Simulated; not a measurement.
# RuNb, PBE: a self-consistent calculation at fixed positions

Program: an electronic-structure code (development build), plane waves with its own PAW datasets. The cell matches entry 1523016 of the Crystallography Open Database, at 1.043 times its volume per atom.

## Input

Lengths are in Å, energies in eV and positions fractional. Keys for the starting density, mixing and convergence are left out.

```yaml
crystal:
  lattice:
    - [3.096398, 0.0, 0.0]
    - [0.0, 3.096398, 0.0]
    - [0.0, 0.0, 3.456444]
  atoms:
    - { symbol: Ru, position: [0.5, 0.5, 0.5] }
    - { symbol: Nb, position: [0.0, 0.0, 0.0] }
kpoints:
  mp_grid: { grid: [6, 6, 5], shift: [0.0, 0.0, 0.0] }
magnetization:
  spin_polarized: false
scf:
  occupations: { method: fermi_dirac }
  lower_state_search: "off"
hamiltonian:
  pseudopotentials: { kind: paw }
  xc: pbe
basis:
  ecutwfc: 420
```

## Result

- Free energy: -10431.3345 eV per cell, -5215.6672 eV per atom (its zero depends on the PAW datasets)
- Energy extrapolated to zero smearing: -10431.2838 eV per cell
- Valence electrons: 29
- k-points at the start of the run: 30
- Spin: not polarised

Electrons near each atom are the smooth valence density's integral over a sphere (radii in Å: Ru 1.40, Nb 1.40). The spheres may overlap, only waves up to 11 Å⁻¹ are summed, and the values aren't ionic charges.

| Atom | Electrons |
|---|---|
| Ru 1 | 15.22 |
| Nb 2 | 11.36 |

Long-wave Fourier components of the smooth valence density, as its integral over the cell times exp(-iG·r), in electrons:

| h k l | d, Å | Re | Im |
|---|---|---|---|
| 0 0 1 | 3.456 | -3.05 | 0.00 |
| 0 1 0 | 3.096 | -2.95 | 0.00 |
| 1 0 0 | 3.096 | -2.95 | 0.00 |
| 0 1 1 | 2.306 | 11.8 | 0.00 |
| 0 1 -1 | 2.306 | 11.8 | 0.00 |
| 1 0 1 | 2.306 | 11.8 | 0.00 |
| 1 0 -1 | 2.306 | 11.8 | 0.00 |
| 1 1 0 | 2.189 | 10.9 | 0.00 |
| 1 -1 0 | 2.189 | 10.9 | 0.00 |
| 1 1 1 | 1.850 | -1.81 | 0.00 |
| 1 1 -1 | 1.850 | -1.81 | 0.00 |
| 1 -1 1 | 1.850 | -1.81 | 0.00 |
| 1 -1 -1 | 1.850 | -1.81 | 0.00 |
| 0 0 2 | 1.728 | 6.98 | 0.00 |

This state isn't known to be the ground state.
